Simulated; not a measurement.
# Ba2CrN2, HSE06: a self-consistent calculation at fixed positions

Program: an electronic-structure code (development build), plane waves with its own PAW datasets. The cell is a known structure type with other elements put in, at an estimated volume. It was generated, and needn't be a real material.

## Input

Lengths are in Å, energies in eV and positions fractional. Keys for the starting density, mixing and convergence are left out.

```yaml
crystal:
  lattice:
    - [0.0, 4.16148287, 0.0]
    - [4.16148287, 0.0, 0.0]
    - [2.08074143, 2.08074143, -6.54240751]
  atoms:
    - { symbol: Ba, position: [0.3443, 0.3443, 0.3114] }
    - { symbol: Ba, position: [0.6557, 0.6557, 0.6886] }
    - { symbol: Cr, position: [0.0, 0.0, 0.0], spin: 3.0 }
    - { symbol: "N", position: [0.1411, 0.1411, 0.7178] }
    - { symbol: "N", position: [0.8589, 0.8589, 0.2822] }
kpoints:
  mp_grid: { grid: [3, 3, 2], shift: [0, 0, 0] }
magnetization:
  spin_polarized: true
scf:
  occupations: { method: fermi_dirac, width: 0.0823 }
hamiltonian:
  pseudopotentials: { kind: paw }
  xc: hse06
basis:
  ecutwfc: 420
```

## Result

The hybrid ran on the mesh above. Its free energy and density were then corrected to a 5×5×3 mesh, by adding the change that a PBE run showed between the two meshes.

- Free energy: -16055.1323 eV per cell, -3211.0265 eV per atom (its zero depends on the PAW datasets)
- Valence electrons: 44
- k-points at the start of the run: 8
- Spin: collinear
- Total spin moment of the cell: about 2.0 μB

Electrons near each atom are the smooth valence density's integral over a sphere (radii in Å: Ba 1.40, Cr 1.40, N 1.02). The spheres may overlap, only waves up to 11 Å⁻¹ are summed, and the values aren't ionic charges. The spin moments are the program's own, from other spheres that don't overlap.

| Atom | Electrons | Spin moment, μB |
|---|---|---|
| Ba 1 | 7.40 | -0.01 |
| Ba 2 | 7.40 | -0.01 |
| Cr 3 | 13.75 | 1.88 |
| N 4 | 4.79 | -0.18 |
| N 5 | 4.79 | -0.18 |

Long-wave Fourier components of the smooth valence density, as its integral over the cell times exp(-iG·r), in electrons:

| h k l | d, Å | Re | Im |
|---|---|---|---|
| 0 0 1 | 6.542 | 5.03 | 0.00 |
| 0 1 0 | 3.966 | 10.4 | 0.00 |
| 0 1 1 | 3.966 | 10.4 | 0.00 |
| 1 0 0 | 3.966 | 10.4 | 0.00 |
| 1 0 1 | 3.966 | 10.4 | 0.00 |
| 0 0 2 | 3.271 | -2.96 | 0.00 |
| 0 1 2 | 3.011 | 9.83 | 0.00 |
| 0 1 -1 | 3.011 | 9.83 | 0.00 |
| 1 0 2 | 3.011 | 9.83 | 0.00 |
| 1 0 -1 | 3.011 | 9.83 | 0.00 |
| 1 1 1 | 2.943 | 22.7 | 0.00 |
| 1 -1 0 | 2.943 | 22.7 | 0.00 |
| 1 1 0 | 2.684 | 5.07 | 0.00 |
| 1 1 2 | 2.684 | 5.07 | 0.00 |

This state isn't known to be the ground state. A hybrid can settle in a wrong state on a partly filled d or f shell, so these values are doubtful.
